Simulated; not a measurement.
# B8Ho4, PBE: a self-consistent calculation at fixed positions

Program: an electronic-structure code (development build), plane waves with its own PAW datasets. The cell is strained, with displaced atoms. It was generated, and needn't be a real material.

## Input

Lengths are in Å, energies in eV and positions fractional. Keys for the starting density, mixing and convergence are left out.

```yaml
crystal:
  lattice:
    - [5.052536, 2.891392, 0.068888]
    - [-3.327593, 5.712178, -0.126356]
    - [0.07674, -0.040475, 3.9664]
  atoms:
    - { symbol: B, position: [0.164372, 0.247717, 0.502565] }
    - { symbol: B, position: [0.182779, 0.737269, 0.519104] }
    - { symbol: B, position: [0.679855, 0.998039, 0.501442] }
    - { symbol: B, position: [0.6825, 0.49723, 0.490306] }
    - { symbol: B, position: [0.31814, 0.995291, 0.504449] }
    - { symbol: B, position: [0.322881, 0.502467, 0.493884] }
    - { symbol: B, position: [0.823593, 0.247981, 0.508455] }
    - { symbol: B, position: [0.847163, 0.749349, 0.511215] }
    - { symbol: Ho, position: [0.005183, 0.990523, 0.996017] }
    - { symbol: Ho, position: [0.006568, 0.485842, 0.967079] }
    - { symbol: Ho, position: [0.484127, 0.247469, 0.014647] }
    - { symbol: Ho, position: [0.492236, 0.750784, 0.985713] }
kpoints:
  mp_grid: { grid: [3, 3, 5], shift: [0.5, 0.5, 0.5] }
magnetization:
  spin_polarized: false
scf:
  occupations: { method: fermi_dirac }
  lower_state_search: "off"
hamiltonian:
  pseudopotentials: { kind: paw }
  xc: pbe
basis:
  ecutwfc: 420
```

## Result

- Free energy: -46519.7407 eV per cell, -3876.6451 eV per atom (its zero depends on the PAW datasets)
- Energy extrapolated to zero smearing: -46518.5082 eV per cell
- Valence electrons: 108
- k-points at the start of the run: 23
- Spin: not polarised

Electrons near each atom are the smooth valence density's integral over a sphere (radii in Å: B 1.15, Ho 1.40). The spheres may overlap, only waves up to 11 Å⁻¹ are summed, and the values aren't ionic charges.

| Atom | Electrons |
|---|---|
| B 1 | 2.88 |
| B 2 | 2.99 |
| B 3 | 2.80 |
| B 4 | 2.80 |
| B 5 | 2.84 |
| B 6 | 2.92 |
| B 7 | 2.90 |
| B 8 | 2.82 |
| Ho 9 | 19.11 |
| Ho 10 | 19.14 |
| Ho 11 | 19.08 |
| Ho 12 | 19.08 |

Long-wave Fourier components of the smooth valence density, as the integral over the cell of the density times exp(-iG·r), in electrons:

| h k l | d, Å | Re | Im |
|---|---|---|---|
| 0 1 0 | 6.607 | 0.28 | -0.46 |
| 1 0 0 | 5.820 | 0.71 | -4.20 |
| 1 -1 0 | 4.383 | 0.17 | 0.76 |
| 1 1 0 | 4.352 | -0.83 | -0.32 |
| 0 0 1 | 3.963 | 47.6 | 4.08 |
| 0 1 -1 | 3.456 | 3.44 | 2.01 |
| 0 1 1 | 3.344 | -1.88 | -2.87 |
| 1 0 1 | 3.312 | -0.37 | 0.53 |
| 0 2 0 | 3.304 | -0.30 | 3.73 |
| 1 0 -1 | 3.241 | -0.68 | -6.66 |
| 1 -1 1 | 3.004 | -1.70 | -2.41 |
| 1 1 -1 | 2.941 | -3.36 | 1.76 |
| 1 1 1 | 2.920 | 1.53 | -2.61 |
| 2 0 0 | 2.910 | 46.4 | 2.16 |

This state isn't known to be the ground state. Spin polarisation was switched off, and a magnetic state may lie much lower.
